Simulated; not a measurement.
# Ag2Cu2S4, r2SCAN +U: a self-consistent calculation at fixed positions

Program: an electronic-structure code (development build), plane waves with its own PAW datasets. The cell is a known structure type with other elements put in, at an estimated volume. It was generated, and needn't be a real material.

## Input

Lengths are in Å, energies in eV and positions fractional. Keys for the starting density, mixing and convergence are left out.

```yaml
crystal:
  lattice:
    - [0.0, 5.68419727, 0.0]
    - [5.68419727, 0.0, 0.0]
    - [2.84209914, 2.84209914, -5.07747344]
  atoms:
    - { symbol: Ag, position: [0.0, 0.0, 0.0] }
    - { symbol: Ag, position: [0.75, 0.25, 0.5] }
    - { symbol: Cu, position: [0.5, 0.5, 0.0] }
    - { symbol: Cu, position: [0.25, 0.75, 0.5] }
    - { symbol: S, position: [0.375, 0.405, 0.75] }
    - { symbol: S, position: [0.595, 0.125, 0.25] }
    - { symbol: S, position: [0.875, 0.845, 0.75] }
    - { symbol: S, position: [0.155, 0.625, 0.25] }
kpoints:
  mp_grid: { grid: [4, 4, 4], shift: [0.0, 0.0, 0.0] }
magnetization:
  spin_polarized: true
scf:
  occupations: { method: tetrahedron }
hamiltonian:
  pseudopotentials: { kind: paw }
  xc: r2scan
  hubbard:
    projectors: all-electron-ortho-atomic
    sites: [{ species: Cu, l: d, u_eff: 2.93 }]
basis:
  ecutwfc: 500
```

## Result

- Free energy: -32093.1054 eV per cell, -4011.6382 eV per atom (its zero depends on the PAW datasets)
- Valence electrons: 100
- k-points at the start of the run: 13
- Spin: collinear, with every site's spin moment under 0.01 μB

Electrons near each atom are the smooth valence density's integral over a sphere (radii in Å: Ag 1.40, Cu 1.40, S 1.32). The spheres may overlap, only waves up to 11 Å⁻¹ are summed, and the values aren't ionic charges.

| Atom | Electrons |
|---|---|
| Ag 1 | 18.05 |
| Ag 2 | 18.05 |
| Cu 3 | 18.76 |
| Cu 4 | 18.76 |
| S 5 | 5.33 |
| S 6 | 5.33 |
| S 7 | 5.33 |
| S 8 | 5.33 |

Long-wave Fourier components of the smooth valence density, as its integral over the cell times exp(-iG·r), in electrons:

| h k l | d, Å | Re | Im |
|---|---|---|---|
| 0 1 0 | 4.960 | -2.10 | 2.10 |
| 0 1 1 | 4.960 | -2.10 | -2.10 |
| 1 0 0 | 4.960 | -2.10 | -2.10 |
| 1 0 1 | 4.960 | -2.10 | 2.10 |
| 1 1 2 | 3.151 | 55.7 | -11.0 |
| 1 -1 1 | 3.151 | 55.7 | 11.0 |
| 1 -1 -1 | 3.151 | 55.7 | -11.0 |
| 1 1 0 | 3.151 | 55.7 | 11.0 |
| 0 1 2 | 2.908 | -1.37 | 1.37 |
| 0 1 -1 | 2.908 | -1.37 | -1.37 |
| 1 0 2 | 2.908 | -1.37 | -1.37 |
| 1 0 -1 | 2.908 | -1.37 | 1.37 |
| 0 2 1 | 2.842 | 43.6 | 0.00 |
| 2 0 1 | 2.842 | 43.6 | 0.00 |

This state isn't known to be the ground state.
